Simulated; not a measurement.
# Nd4Fe2GdGe4, PBE: a self-consistent calculation at fixed positions

Program: an electronic-structure code (development build), plane waves with its own PAW datasets. The cell is a known structure type with other elements put in, then strained and with its atoms displaced. It was generated, and needn't be a real material.

## Input

Lengths are in Å, energies in eV and positions fractional. Keys for the starting density, mixing and convergence are left out.

```yaml
crystal:
  lattice:
    - [0.030867, 4.454822, 0.031063]
    - [8.238242, -2.170351, 0.206356]
    - [1.997148, -0.034475, -7.062678]
  atoms:
    - { symbol: Nd, position: [0.37847, 0.697692, 0.929768] }
    - { symbol: Nd, position: [0.665452, 0.295735, 0.073467] }
    - { symbol: Nd, position: [0.61939, 0.175737, 0.601916] }
    - { symbol: Nd, position: [0.450328, 0.810256, 0.380615] }
    - { symbol: Fe, position: [0.205048, 0.43778, 0.367085] }
    - { symbol: Fe, position: [0.788038, 0.561063, 0.650953] }
    - { symbol: Gd, position: [0.013903, 0.996056, 0.015486] }
    - { symbol: Ge, position: [0.061346, 0.138088, 0.312698] }
    - { symbol: Ge, position: [0.960903, 0.86894, 0.62331] }
    - { symbol: Ge, position: [0.167927, 0.41586, 0.716525] }
    - { symbol: Ge, position: [0.781108, 0.572718, 0.307435] }
kpoints:
  mp_grid: { grid: [4, 3, 3], shift: [0.0, 0.0, 0.5] }
magnetization:
  spin_polarized: false
scf:
  occupations: { method: fermi_dirac }
  lower_state_search: "off"
hamiltonian:
  pseudopotentials: { kind: paw }
  xc: pbe
basis:
  ecutwfc: 420
```

## Result

- Free energy: -64788.2826 eV per cell, -5889.8439 eV per atom (its zero depends on the PAW datasets)
- Energy extrapolated to zero smearing: -64786.6962 eV per cell
- Valence electrons: 162
- k-points at the start of the run: 19
- Spin: not polarised

Electrons near each atom are the smooth valence density's integral over a sphere (radii in Å: Nd 1.40, Fe 1.40, Gd 1.40, Ge 1.40). The spheres may overlap, only waves up to 11 Å⁻¹ are summed, and the values aren't ionic charges.

| Atom | Electrons |
|---|---|
| Nd 1 | 11.50 |
| Nd 2 | 11.54 |
| Nd 3 | 11.48 |
| Nd 4 | 11.57 |
| Fe 5 | 15.59 |
| Fe 6 | 15.61 |
| Gd 7 | 15.94 |
| Ge 8 | 13.10 |
| Ge 9 | 12.99 |
| Ge 10 | 13.03 |
| Ge 11 | 13.05 |

Long-wave Fourier components of the smooth valence density, as its integral over the cell times exp(-iG·r), in electrons:

| h k l | d, Å | Re | Im |
|---|---|---|---|
| 0 1 0 | 8.002 | -14.8 | -0.64 |
| 0 0 1 | 7.113 | -21.3 | -4.11 |
| 0 1 1 | 6.117 | 7.28 | -6.35 |
| 0 1 -1 | 4.765 | 24.1 | 1.59 |
| 1 0 0 | 4.310 | 22.9 | 3.87 |
| 1 -1 0 | 4.272 | 14.7 | 3.67 |
| 0 2 0 | 4.001 | 15.3 | 0.14 |
| 0 2 1 | 3.925 | -13.9 | -1.11 |
| 1 -1 -1 | 3.797 | -7.29 | 6.01 |
| 1 0 1 | 3.776 | -8.92 | -2.63 |
| 1 0 -1 | 3.602 | 1.45 | -4.56 |
| 0 1 2 | 3.595 | 17.2 | -3.35 |
| 0 0 2 | 3.557 | -6.01 | -2.09 |
| 1 -1 1 | 3.542 | 8.72 | -5.38 |

This state isn't known to be the ground state.
